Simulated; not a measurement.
# Hg2Cl2S2, r2SCAN with spin-orbit coupling: a self-consistent calculation at fixed positions

Program: an electronic-structure code (development build), plane waves with its own PAW datasets. The cell is a known structure type with other elements put in, at an estimated volume. It was generated, and needn't be a real material.

## Input

Lengths are in Å, energies in eV and positions fractional. Keys for the starting density, mixing and convergence are left out.

```yaml
crystal:
  lattice:
    - [6.117146, 0.0, 0.0]
    - [0.0, 4.192651, 0.0]
    - [-0.198734, 0.0, 8.559733]
  atoms:
    - { symbol: Hg, position: [0.049, 0.25, 0.202] }
    - { symbol: Hg, position: [0.951, 0.75, 0.798] }
    - { symbol: Cl, position: [0.737, 0.25, 0.027] }
    - { symbol: Cl, position: [0.263, 0.75, 0.973] }
    - { symbol: S, position: [0.351, 0.25, 0.364] }
    - { symbol: S, position: [0.649, 0.75, 0.636] }
kpoints:
  mp_grid: { grid: [3, 4, 2], shift: [0.0, 0.0, 0.5] }
magnetization:
  noncollinear: true
  spin_orbit: true
scf:
  occupations: { method: fermi_dirac }
hamiltonian:
  pseudopotentials: { kind: paw_fr }
  xc: r2scan
basis:
  ecutwfc: 500
```

## Result

- Free energy: -31582.5015 eV per cell, -5263.7503 eV per atom (its zero depends on the PAW datasets)
- Energy extrapolated to zero smearing: -31582.3690 eV per cell
- Valence electrons: 66
- k-points at the start of the run: 9
- Spin: spinor wavefunctions, with every site's spin moment under 0.01 μB

Electrons near each atom are the smooth valence density's integral over a sphere (radii in Å: Hg 1.40, Cl 1.28, S 1.32). The spheres may overlap, only waves up to 11 Å⁻¹ are summed, and the values aren't ionic charges.

| Atom | Electrons |
|---|---|
| Hg 1 | 18.60 |
| Hg 2 | 18.60 |
| Cl 3 | 6.17 |
| Cl 4 | 6.17 |
| S 5 | 5.04 |
| S 6 | 5.04 |

Long-wave Fourier components of the smooth valence density, as its integral over the cell times exp(-iG·r), in electrons:

| h k l | d, Å | Re | Im |
|---|---|---|---|
| 0 0 1 | 8.560 | 16.7 | 0.00 |
| 1 0 0 | 6.115 | 26.5 | 0.00 |
| 1 0 -1 | 5.032 | 25.0 | 0.00 |
| 1 0 1 | 4.922 | -1.26 | 0.00 |
| 0 0 2 | 4.280 | -17.2 | 0.00 |
| 0 1 1 | 3.765 | -34.5 | 0.00 |
| 0 1 -1 | 3.765 | 34.5 | 0.00 |
| 1 0 -2 | 3.545 | -25.2 | 0.00 |
| 1 0 2 | 3.469 | -18.6 | 0.00 |
| 1 1 0 | 3.458 | -5.22 | 0.00 |
| 1 -1 0 | 3.458 | 5.22 | 0.00 |
| 1 1 -1 | 3.221 | 29.5 | 0.00 |
| 1 -1 -1 | 3.221 | -29.5 | 0.00 |
| 1 1 1 | 3.192 | -13.2 | 0.00 |

A later search on this cell and these settings reached a lower state, so the state above isn't the ground state.
